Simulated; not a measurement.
# Ag2S4Al2, a composed functional: a self-consistent calculation at fixed positions

Program: an electronic-structure code (development build), plane waves with its own PAW datasets. The cell is a known structure type with other elements put in, at an estimated volume. It was generated, and needn't be a real material.

## Input

Lengths are in Å, energies in eV and positions fractional. Keys for the starting density, mixing and convergence are left out.

```yaml
crystal:
  lattice:
    - [0.0, 5.699554, 0.0]
    - [5.699554, 0.0, 0.0]
    - [2.849777, 2.849777, -5.14357]
  atoms:
    - { symbol: Ag, position: [0.0, 0.0, 0.0] }
    - { symbol: Ag, position: [0.75, 0.25, 0.5] }
    - { symbol: S, position: [0.375, 0.395, 0.75] }
    - { symbol: S, position: [0.605, 0.125, 0.25] }
    - { symbol: S, position: [0.875, 0.855, 0.75] }
    - { symbol: S, position: [0.145, 0.625, 0.25] }
    - { symbol: Al, position: [0.5, 0.5, 0.0] }
    - { symbol: Al, position: [0.25, 0.75, 0.5] }
kpoints:
  mp_grid: { grid: [4, 4, 4], shift: [0.0, 0.0, 0.5] }
magnetization:
  spin_polarized: false
scf:
  occupations: { method: fermi_dirac, width: 0.1196 }
  lower_state_search: "off"
hamiltonian:
  pseudopotentials: { kind: paw }
  xc: { exchange: { slater: 0.37, rpbe: 0.63 }, correlation: pbesol }
basis:
  ecutwfc: 420
```

## Result

- Free energy: -19687.0422 eV per cell, -2460.8803 eV per atom (its zero depends on the PAW datasets)
- Energy extrapolated to zero smearing: -19687.0421 eV per cell
- Valence electrons: 68
- k-points at the start of the run: 11
- Spin: not polarised

Electrons near each atom are the smooth valence density's integral over a sphere (radii in Å: Ag 1.40, S 1.32, Al 1.40). The spheres may overlap, only waves up to 11 Å⁻¹ are summed, and the values aren't ionic charges.

| Atom | Electrons |
|---|---|
| Ag 1 | 18.19 |
| Ag 2 | 18.19 |
| S 3 | 5.48 |
| S 4 | 5.48 |
| S 5 | 5.48 |
| S 6 | 5.48 |
| Al 7 | 2.26 |
| Al 8 | 2.26 |

Long-wave Fourier components of the smooth valence density, as its integral over the cell times exp(-iG·r), in electrons:

| h k l | d, Å | Re | Im |
|---|---|---|---|
| 0 1 0 | 4.986 | 13.8 | -13.8 |
| 0 1 1 | 4.986 | 13.8 | 13.8 |
| 1 0 0 | 4.986 | 13.8 | 13.8 |
| 1 0 1 | 4.986 | 13.8 | -13.8 |
| 1 1 0 | 3.172 | 27.3 | 11.5 |
| 1 1 2 | 3.172 | 27.3 | -11.5 |
| 1 -1 1 | 3.172 | 27.3 | 11.5 |
| 1 -1 -1 | 3.172 | 27.3 | -11.5 |
| 0 1 2 | 2.938 | 12.6 | -12.6 |
| 0 1 -1 | 2.938 | 12.6 | 12.6 |
| 1 0 2 | 2.938 | 12.6 | 12.6 |
| 1 0 -1 | 2.938 | 12.6 | -12.6 |
| 0 2 1 | 2.850 | 15.6 | 0.00 |
| 2 0 1 | 2.850 | 15.6 | 0.00 |

This state isn't known to be the ground state.
